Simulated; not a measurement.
# MnAl, HSE06: a self-consistent calculation at fixed positions

Program: an electronic-structure code (development build), plane waves with its own PAW datasets. The cell is a known structure type with other elements put in, at an estimated volume. It was generated, and needn't be a real material.

## Input

Lengths are in Å, energies in eV and positions fractional. Keys for the starting density, mixing and convergence are left out.

```yaml
crystal:
  lattice:
    - [2.77401846, 0.0, 0.0]
    - [0.0, 2.77401846, 0.0]
    - [0.0, 0.0, 3.96856872]
  atoms:
    - { symbol: Mn, position: [0.0, 0.0, 0.0], spin: 4.5 }
    - { symbol: Al, position: [0.5, 0.5, 0.5], spin: 0.0 }
kpoints:
  mp_grid: { grid: [4, 4, 3], shift: [0, 0, 0] }
magnetization:
  spin_polarized: true
scf:
  occupations: { method: fermi_dirac }
hamiltonian:
  pseudopotentials: { kind: paw }
  xc: hse06
basis:
  ecutwfc: 420
```

## Result

The hybrid ran on the mesh above. Its free energy and density were then corrected to a 6×6×5 mesh, by adding the change that a PBE run showed between the two meshes.

- Free energy: -4436.2571 eV per cell, -2218.1286 eV per atom (its zero depends on the PAW datasets)
- Valence electrons: 18
- k-points at the start of the run: 12
- Spin: collinear
- Total spin moment of the cell: about 3.3 μB

Electrons near each atom are the smooth valence density's integral over a sphere (radii in Å: Mn 1.40, Al 1.40). The spheres may overlap, only waves up to 11 Å⁻¹ are summed, and the values aren't ionic charges. The spin moments are the program's own, from other spheres that don't overlap.

| Atom | Electrons | Spin moment, μB |
|---|---|---|
| Mn 1 | 14.30 | 3.85 |
| Al 2 | 2.25 | -0.24 |

Long-wave Fourier components of the smooth valence density, as its integral over the cell times exp(-iG·r), in electrons:

| h k l | d, Å | Re | Im |
|---|---|---|---|
| 0 0 1 | 3.969 | 10.8 | 0.00 |
| 0 1 0 | 2.774 | 9.51 | 0.00 |
| 1 0 0 | 2.774 | 9.51 | 0.00 |
| 0 1 1 | 2.274 | 8.41 | 0.00 |
| 0 1 -1 | 2.274 | 8.41 | 0.00 |
| 1 0 1 | 2.274 | 8.41 | 0.00 |
| 1 0 -1 | 2.274 | 8.41 | 0.00 |
| 0 0 2 | 1.984 | 7.32 | 0.00 |
| 1 1 0 | 1.962 | 7.20 | 0.00 |
| 1 -1 0 | 1.962 | 7.20 | 0.00 |
| 1 1 1 | 1.758 | 6.72 | 0.00 |
| 1 1 -1 | 1.758 | 6.72 | 0.00 |
| 1 -1 1 | 1.758 | 6.72 | 0.00 |
| 1 -1 -1 | 1.758 | 6.72 | 0.00 |

This state isn't known to be the ground state.
